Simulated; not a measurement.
# DyBr3, a composed functional: a self-consistent calculation at fixed positions

Program: an electronic-structure code (development build), plane waves with its own PAW datasets. The cell is a known structure type with other elements put in, at an estimated volume. It was generated, and needn't be a real material.

## Input

Lengths are in Å, energies in eV and positions fractional. Keys for the starting density, mixing and convergence are left out.

```yaml
crystal:
  lattice:
    - [5.31411169, 0.0, 0.0]
    - [0.0, 5.31411169, 0.0]
    - [0.0, 0.0, 5.31411169]
  atoms:
    - { symbol: Dy, position: [0.0, 0.0, 0.0] }
    - { symbol: Br, position: [0.5, 0.0, 0.0] }
    - { symbol: Br, position: [0.0, 0.5, 0.0] }
    - { symbol: Br, position: [0.0, 0.0, 0.5] }
kpoints:
  mp_grid: { grid: [4, 4, 4], shift: [0.0, 0.0, 0.0] }
magnetization:
  spin_polarized: false
scf:
  occupations: { method: fermi_dirac }
  lower_state_search: "off"
hamiltonian:
  pseudopotentials: { kind: paw }
  xc: { exchange: { rpw86: 0.82, slater: 0.18 }, correlation: lyp }
basis:
  ecutwfc: 420
```

## Result

- Free energy: -18965.0428 eV per cell, -4741.2607 eV per atom (its zero depends on the PAW datasets)
- Energy extrapolated to zero smearing: -18964.7254 eV per cell
- Valence electrons: 41
- k-points at the start of the run: 10
- Spin: not polarised

Electrons near each atom are the smooth valence density's integral over a sphere (radii in Å: Dy 1.40, Br 1.40). The spheres may overlap, only waves up to 11 Å⁻¹ are summed, and the values aren't ionic charges.

| Atom | Electrons |
|---|---|
| Dy 1 | 18.01 |
| Br 2 | 6.16 |
| Br 3 | 6.16 |
| Br 4 | 6.16 |

Long-wave Fourier components of the smooth valence density, as its integral over the cell times exp(-iG·r), in electrons:

| h k l | d, Å | Re | Im |
|---|---|---|---|
| 0 0 1 | 5.314 | 21.8 | 0.00 |
| 0 1 0 | 5.314 | 21.8 | 0.00 |
| 1 0 0 | 5.314 | 21.8 | 0.00 |
| 0 1 1 | 3.758 | 10.4 | 0.00 |
| 0 1 -1 | 3.758 | 10.4 | 0.00 |
| 1 0 1 | 3.758 | 10.4 | 0.00 |
| 1 0 -1 | 3.758 | 10.4 | 0.00 |
| 1 1 0 | 3.758 | 10.4 | 0.00 |
| 1 -1 0 | 3.758 | 10.4 | 0.00 |
| 1 1 1 | 3.068 | 3.86 | 0.00 |
| 1 1 -1 | 3.068 | 3.86 | 0.00 |
| 1 -1 1 | 3.068 | 3.86 | 0.00 |
| 1 -1 -1 | 3.068 | 3.86 | 0.00 |
| 0 0 2 | 2.657 | 18.2 | 0.00 |

This state isn't known to be the ground state.
